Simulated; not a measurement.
# FZr, LDA: a self-consistent calculation at fixed positions

Program: an electronic-structure code (development build), plane waves with its own PAW datasets. The cell is a known structure type with other elements put in, at an estimated volume. It was generated, and needn't be a real material.

## Input

Lengths are in Å, energies in eV and positions fractional. Keys for the starting density, mixing and convergence are left out.

```yaml
crystal:
  lattice:
    - [3.045809, 0.0, 0.0]
    - [0.0, 3.045809, 0.0]
    - [0.0, 0.0, 3.045809]
  atoms:
    - { symbol: F, position: [0.5, 0.5, 0.5] }
    - { symbol: Zr, position: [0.0, 0.0, 0.0] }
kpoints:
  mp_grid: { grid: [6, 6, 6], shift: [0.0, 0.0, 0.0] }
magnetization:
  spin_polarized: false
scf:
  occupations: { method: fermi_dirac }
  lower_state_search: "off"
hamiltonian:
  pseudopotentials: { kind: paw }
  xc: lda
basis:
  ecutwfc: 420
```

## Result

- Free energy: -4870.6091 eV per cell, -2435.3045 eV per atom (its zero depends on the PAW datasets)
- Energy extrapolated to zero smearing: -4870.5774 eV per cell
- Valence electrons: 19
- k-points at the start of the run: 20
- Spin: not polarised

Electrons near each atom are the smooth valence density's integral over a sphere (radii in Å: F 0.96, Zr 1.40). The spheres may overlap, only waves up to 11 Å⁻¹ are summed, and the values aren't ionic charges.

| Atom | Electrons |
|---|---|
| F 1 | 6.63 |
| Zr 2 | 10.20 |

Long-wave Fourier components of the smooth valence density, as its integral over the cell times exp(-iG·r), in electrons:

| h k l | d, Å | Re | Im |
|---|---|---|---|
| 0 0 1 | 3.046 | 0.70 | 0.00 |
| 0 1 0 | 3.046 | 0.70 | 0.00 |
| 1 0 0 | 3.046 | 0.70 | 0.00 |
| 0 1 1 | 2.154 | 7.89 | 0.00 |
| 0 1 -1 | 2.154 | 7.89 | 0.00 |
| 1 0 1 | 2.154 | 7.89 | 0.00 |
| 1 0 -1 | 2.154 | 7.89 | 0.00 |
| 1 1 0 | 2.154 | 7.89 | 0.00 |
| 1 -1 0 | 2.154 | 7.89 | 0.00 |
| 1 1 1 | 1.758 | -1.14 | 0.00 |
| 1 1 -1 | 1.758 | -1.14 | 0.00 |
| 1 -1 1 | 1.758 | -1.14 | 0.00 |
| 1 -1 -1 | 1.758 | -1.14 | 0.00 |
| 0 0 2 | 1.523 | 4.38 | 0.00 |

This state isn't known to be the ground state.
